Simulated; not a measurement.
# Na2Cr2S4, r2SCAN +U: a self-consistent calculation at fixed positions

Program: an electronic-structure code (development build), plane waves with its own PAW datasets. The cell matches entry 9012108 of the Crystallography Open Database, at 1.048 times its volume per atom.

## Input

Lengths are in Å, energies in eV and positions fractional. Keys for the starting density, mixing and convergence are left out.

```yaml
crystal:
  lattice:
    - [1.80594299, 1.04266406, 6.55626219]
    - [-3.61188598, 2.08532812, 13.11252438]
    - [0.0, -2.08532812, 6.55626219]
  atoms:
    - { symbol: Na, position: [0.5, 0.25, 0.5] }
    - { symbol: Na, position: [0.5, 0.75, 0.5] }
    - { symbol: Cr, position: [0.0, 0.0, 0.0] }
    - { symbol: Cr, position: [0.0, 0.5, 0.0] }
    - { symbol: S, position: [0.2667, 0.13335, 0.2667] }
    - { symbol: S, position: [0.2667, 0.63335, 0.2667] }
    - { symbol: S, position: [0.7333, 0.36665, 0.7333] }
    - { symbol: S, position: [0.7333, 0.86665, 0.7333] }
kpoints:
  mp_grid: { grid: [6, 3, 6], shift: [0.0, 0.0, 0.0] }
magnetization:
  spin_polarized: true
scf:
  occupations: { method: fermi_dirac }
hamiltonian:
  pseudopotentials: { kind: paw }
  xc: r2scan
  hubbard:
    projectors: all-electron-ortho-atomic
    sites: [{ species: Cr, l: d, u: 5.42, j: 0.44 }]
basis:
  ecutwfc: 500
```

## Result

- Free energy: -13371.0088 eV per cell, -1671.3761 eV per atom (its zero depends on the PAW datasets)
- Energy extrapolated to zero smearing: -13371.0086 eV per cell
- Valence electrons: 70
- k-points at the start of the run: 34
- Spin: collinear
- Total spin moment of the cell: about 6.0 μB

Electrons near each atom are the smooth valence density's integral over a sphere (radii in Å: Na 1.40, Cr 1.40, S 1.32). The spheres may overlap, only waves up to 11 Å⁻¹ are summed, and the values aren't ionic charges. The spin moments are the program's own, from other spheres that don't overlap.

| Atom | Electrons | Spin moment, μB |
|---|---|---|
| Na 1 | 8.28 | -0.01 |
| Na 2 | 8.28 | -0.01 |
| Cr 3 | 13.16 | 3.13 |
| Cr 4 | 13.16 | 3.13 |
| S 5 | 5.45 | -0.19 |
| S 6 | 5.45 | -0.19 |
| S 7 | 5.45 | -0.19 |
| S 8 | 5.45 | -0.19 |

Long-wave Fourier components of the smooth valence density, as its integral over the cell times exp(-iG·r), in electrons:

| h k l | d, Å | Re | Im |
|---|---|---|---|
| 1 2 1 | 6.556 | 15.1 | 0.00 |
| 2 4 2 | 3.278 | 23.3 | 0.00 |
| 0 0 1 | 3.089 | 4.30 | 0.00 |
| 1 0 0 | 3.089 | 4.30 | 0.00 |
| 0 2 0 | 3.089 | 4.30 | 0.00 |
| 1 2 0 | 2.981 | 21.4 | 0.00 |
| 0 2 1 | 2.981 | 21.4 | 0.00 |
| 1 0 1 | 2.981 | 21.4 | 0.00 |
| 2 2 1 | 2.639 | 37.1 | 0.00 |
| 1 2 2 | 2.639 | 37.1 | 0.00 |
| 1 4 1 | 2.639 | 37.1 | 0.00 |
| 2 4 1 | 2.448 | 0.50 | 0.00 |
| 1 4 2 | 2.448 | 0.50 | 0.00 |
| 2 2 2 | 2.448 | 0.50 | 0.00 |

This state isn't known to be the ground state.
